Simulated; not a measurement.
# SnLuPd2, LDA: a self-consistent calculation at fixed positions

Program: an electronic-structure code (development build), plane waves with its own PAW datasets. The cell is disordered. It was generated, and needn't be a real material.

## Input

Lengths are in Å, energies in eV and positions fractional. Keys for the starting density, mixing and convergence are left out.

```yaml
crystal:
  lattice:
    - [3.910301, -0.133334, -0.530903]
    - [-0.090259, 4.710004, -0.137202]
    - [0.12991, 1.52252, 4.436845]
  atoms:
    - { symbol: Sn, position: [0.656163, 0.18084, 0.199673] }
    - { symbol: Lu, position: [0.597004, 0.588907, 0.598095] }
    - { symbol: Pd, position: [0.159965, 0.557836, 0.067104] }
    - { symbol: Pd, position: [0.098348, 0.126018, 0.817435] }
kpoints:
  mp_grid: { grid: [5, 4, 4], shift: [0.0, 0.0, 0.0] }
magnetization:
  spin_polarized: false
scf:
  occupations: { method: cold, width: 0.1127 }
  lower_state_search: "off"
hamiltonian:
  pseudopotentials: { kind: paw }
  xc: lda
basis:
  ecutwfc: 420
```

## Result

- Free energy: -34063.0782 eV per cell, -8515.7695 eV per atom (its zero depends on the PAW datasets)
- Energy extrapolated to zero smearing: -34063.0747 eV per cell
- Valence electrons: 75
- k-points at the start of the run: 42
- Spin: not polarised

Electrons near each atom are the smooth valence density's integral over a sphere (radii in Å: Sn 1.40, Lu 1.40, Pd 1.40). The spheres may overlap, only waves up to 11 Å⁻¹ are summed, and the values aren't ionic charges.

| Atom | Electrons |
|---|---|
| Sn 1 | 12.52 |
| Lu 2 | 22.95 |
| Pd 3 | 17.48 |
| Pd 4 | 17.37 |

Long-wave Fourier components of the smooth valence density, as its integral over the cell times exp(-iG·r), in electrons:

| h k l | d, Å | Re | Im |
|---|---|---|---|
| 0 1 0 | 4.501 | -16.4 | -4.05 |
| 0 0 1 | 4.459 | 5.96 | 9.12 |
| 1 0 0 | 3.924 | -2.90 | -0.21 |
| 0 1 1 | 3.767 | 3.45 | -10.1 |
| 1 0 -1 | 3.105 | 17.1 | -20.5 |
| 1 -1 0 | 2.983 | 11.2 | 6.90 |
| 1 1 0 | 2.933 | 10.3 | -8.83 |
| 1 -1 -1 | 2.863 | -20.0 | -23.4 |
| 1 0 1 | 2.808 | 21.4 | -14.8 |
| 0 1 -1 | 2.786 | 8.96 | -8.90 |
| 1 1 1 | 2.592 | 22.2 | 20.9 |
| 1 1 -1 | 2.330 | -29.2 | 14.6 |
| 0 2 1 | 2.298 | 8.32 | 4.47 |
| 0 1 2 | 2.281 | -4.78 | 33.9 |

This state isn't known to be the ground state.
